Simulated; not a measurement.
# NiMn3N, r2SCAN: a self-consistent calculation at fixed positions

Program: an electronic-structure code (development build), plane waves with its own PAW datasets. The cell matches entry 1009044 of the Crystallography Open Database, at 0.997 times its volume per atom.

## Input

Lengths are in Å, energies in eV and positions fractional. Keys for the starting density, mixing and convergence are left out.

```yaml
crystal:
  lattice:
    - [3.882413, 0.0, 0.0]
    - [0.0, 3.882413, 0.0]
    - [0.0, 0.0, 3.882413]
  atoms:
    - { symbol: Ni, position: [0.0, 0.0, 0.0] }
    - { symbol: Mn, position: [0.0, 0.5, 0.5] }
    - { symbol: Mn, position: [0.5, 0.0, 0.5] }
    - { symbol: Mn, position: [0.5, 0.5, 0.0] }
    - { symbol: "N", position: [0.5, 0.5, 0.5] }
kpoints:
  mp_grid: { grid: [5, 5, 5], shift: [0.5, 0.5, 0.5] }
magnetization:
  spin_polarized: false
scf:
  occupations: { method: fermi_dirac }
  lower_state_search: "off"
hamiltonian:
  pseudopotentials: { kind: paw }
  xc: r2scan
basis:
  ecutwfc: 500
```

## Result

- Free energy: -17940.0882 eV per cell, -3588.0176 eV per atom (its zero depends on the PAW datasets)
- Energy extrapolated to zero smearing: -17939.9487 eV per cell
- Valence electrons: 68
- k-points at the start of the run: 10
- Spin: not polarised

Electrons near each atom are the smooth valence density's integral over a sphere (radii in Å: Ni 1.38, Mn 1.40, N 1.02). The spheres may overlap, only waves up to 11 Å⁻¹ are summed, and the values aren't ionic charges.

| Atom | Electrons |
|---|---|
| Ni 1 | 17.53 |
| Mn 2 | 14.91 |
| Mn 3 | 14.91 |
| Mn 4 | 14.91 |
| N 5 | 5.21 |

Long-wave Fourier components of the smooth valence density, as its integral over the cell times exp(-iG·r), in electrons:

| h k l | d, Å | Re | Im |
|---|---|---|---|
| 0 0 1 | 3.882 | -0.60 | 0.00 |
| 0 1 0 | 3.882 | -0.60 | 0.00 |
| 1 0 0 | 3.882 | -0.60 | 0.00 |
| 0 1 1 | 2.745 | 6.25 | 0.00 |
| 0 1 -1 | 2.745 | 6.25 | 0.00 |
| 1 0 1 | 2.745 | 6.25 | 0.00 |
| 1 0 -1 | 2.745 | 6.25 | 0.00 |
| 1 1 0 | 2.745 | 6.25 | 0.00 |
| 1 -1 0 | 2.745 | 6.25 | 0.00 |
| 1 1 1 | 2.241 | 33.8 | 0.00 |
| 1 1 -1 | 2.241 | 33.8 | 0.00 |
| 1 -1 1 | 2.241 | 33.8 | 0.00 |
| 1 -1 -1 | 2.241 | 33.8 | 0.00 |
| 0 0 2 | 1.941 | 33.9 | 0.00 |

This state isn't known to be the ground state.
